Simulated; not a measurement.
# F6SCs3, PBE: a self-consistent calculation at fixed positions

Program: an electronic-structure code (development build), plane waves with its own PAW datasets. The cell is a known structure type with other elements put in, at an estimated volume. It was generated, and needn't be a real material.

## Input

Lengths are in Å, energies in eV and positions fractional. Keys for the starting density, mixing and convergence are left out.

```yaml
crystal:
  lattice:
    - [0.0, 6.761109, 0.0]
    - [6.761109, 0.0, 0.0]
    - [3.380555, 3.380555, -4.799491]
  atoms:
    - { symbol: F, position: [0.0, 0.29, 0.0] }
    - { symbol: F, position: [0.29, 0.0, 0.0] }
    - { symbol: F, position: [0.0, 0.71, 0.0] }
    - { symbol: F, position: [0.71, 0.0, 0.0] }
    - { symbol: S, position: [0.0, 0.0, 0.0] }
    - { symbol: F, position: [0.21, 0.21, 0.58] }
    - { symbol: F, position: [0.79, 0.79, 0.42] }
    - { symbol: Cs, position: [0.5, 0.5, 0.0] }
    - { symbol: Cs, position: [0.75, 0.25, 0.5] }
    - { symbol: Cs, position: [0.25, 0.75, 0.5] }
kpoints:
  mp_grid: { grid: [3, 3, 4], shift: [0.0, 0.0, 0.5] }
magnetization:
  spin_polarized: false
scf:
  occupations: { method: fermi_dirac }
  lower_state_search: "off"
hamiltonian:
  pseudopotentials: { kind: paw }
  xc: pbe
basis:
  ecutwfc: 420
```

## Result

- Free energy: -22766.8299 eV per cell, -2276.6830 eV per atom (its zero depends on the PAW datasets)
- Energy extrapolated to zero smearing: -22766.7349 eV per cell
- Valence electrons: 75
- k-points at the start of the run: 12
- Spin: not polarised

Electrons near each atom are the smooth valence density's integral over a sphere (radii in Å: F 0.96, S 1.32, Cs 1.40). The spheres may overlap, only waves up to 11 Å⁻¹ are summed, and the values aren't ionic charges.

| Atom | Electrons |
|---|---|
| F 1 | 6.67 |
| F 2 | 6.67 |
| F 3 | 6.67 |
| F 4 | 6.67 |
| S 5 | 5.28 |
| F 6 | 6.66 |
| F 7 | 6.66 |
| Cs 8 | 6.69 |
| Cs 9 | 6.72 |
| Cs 10 | 6.72 |

Long-wave Fourier components of the smooth valence density, as its integral over the cell times exp(-iG·r), in electrons:

| h k l | d, Å | Re | Im |
|---|---|---|---|
| 0 1 0 | 5.528 | 11.4 | 0.00 |
| 0 1 1 | 5.528 | 11.4 | 0.00 |
| 1 0 0 | 5.528 | 11.4 | 0.00 |
| 1 0 1 | 5.528 | 11.4 | 0.00 |
| 0 0 1 | 4.800 | 12.7 | 0.00 |
| 1 -1 0 | 4.781 | 4.84 | 0.00 |
| 1 1 1 | 4.781 | 4.84 | 0.00 |
| 1 1 2 | 3.387 | -2.13 | 0.00 |
| 1 -1 1 | 3.387 | -2.13 | 0.00 |
| 1 -1 -1 | 3.387 | -2.13 | 0.00 |
| 1 1 0 | 3.387 | -2.13 | 0.00 |
| 0 2 1 | 3.381 | 27.2 | 0.00 |
| 2 0 1 | 3.381 | 27.2 | 0.00 |
| 0 1 2 | 2.892 | 0.02 | 0.00 |

This state isn't known to be the ground state.
